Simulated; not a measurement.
# Ge2Eu2Se2, PBE: a self-consistent calculation at fixed positions

Program: an electronic-structure code (development build), plane waves with its own PAW datasets. The cell is a known structure type with other elements put in, then strained and with its atoms displaced. It was generated, and needn't be a real material.

## Input

Lengths are in Å, energies in eV and positions fractional. Keys for the starting density, mixing and convergence are left out.

```yaml
crystal:
  lattice:
    - [4.048632, 0.017758, -0.003815]
    - [0.017758, 4.146625, -0.023124]
    - [-0.008453, -0.051244, 9.316072]
  atoms:
    - { symbol: Ge, position: [0.034526, 0.028379, 0.99786] }
    - { symbol: Ge, position: [0.426391, 0.535786, 0.016058] }
    - { symbol: Eu, position: [0.041762, 0.475246, 0.263965] }
    - { symbol: Eu, position: [0.500794, 0.938653, 0.71551] }
    - { symbol: Se, position: [0.017847, 0.505216, 0.649044] }
    - { symbol: Se, position: [0.5705, 0.975223, 0.396047] }
kpoints:
  mp_grid: { grid: [5, 4, 2], shift: [0.5, 0.5, 0.0] }
magnetization:
  spin_polarized: false
scf:
  occupations: { method: fermi_dirac }
  lower_state_search: "off"
hamiltonian:
  pseudopotentials: { kind: paw }
  xc: pbe
basis:
  ecutwfc: 420
```

## Result

- Free energy: -37053.8694 eV per cell, -6175.6449 eV per atom (its zero depends on the PAW datasets)
- Energy extrapolated to zero smearing: -37053.0402 eV per cell
- Valence electrons: 94
- k-points at the start of the run: 20
- Spin: not polarised

Electrons near each atom are the smooth valence density's integral over a sphere (radii in Å: Ge 1.40, Eu 1.40, Se 1.40). The spheres may overlap, only waves up to 11 Å⁻¹ are summed, and the values aren't ionic charges.

| Atom | Electrons |
|---|---|
| Ge 1 | 12.78 |
| Ge 2 | 12.82 |
| Eu 3 | 14.68 |
| Eu 4 | 14.73 |
| Se 5 | 15.05 |
| Se 6 | 14.99 |

Long-wave Fourier components of the smooth valence density, as its integral over the cell times exp(-iG·r), in electrons:

| h k l | d, Å | Re | Im |
|---|---|---|---|
| 0 0 1 | 9.316 | 0.62 | 1.55 |
| 0 0 2 | 4.658 | -1.70 | -5.08 |
| 0 1 0 | 4.146 | -0.77 | 5.68 |
| 1 0 0 | 4.048 | 1.64 | -6.40 |
| 0 1 -1 | 3.804 | 1.34 | -7.44 |
| 0 1 1 | 3.773 | -8.46 | 3.25 |
| 1 0 -1 | 3.715 | 3.13 | -6.13 |
| 1 0 1 | 3.711 | 4.92 | -14.4 |
| 0 1 -2 | 3.114 | 6.83 | -19.2 |
| 0 0 3 | 3.105 | 42.3 | -7.60 |
| 0 1 2 | 3.080 | 8.72 | 16.8 |
| 1 0 -2 | 3.058 | 0.84 | 10.1 |
| 1 0 2 | 3.053 | -11.5 | -14.7 |
| 1 1 0 | 2.909 | -20.8 | 0.70 |

This state isn't known to be the ground state.
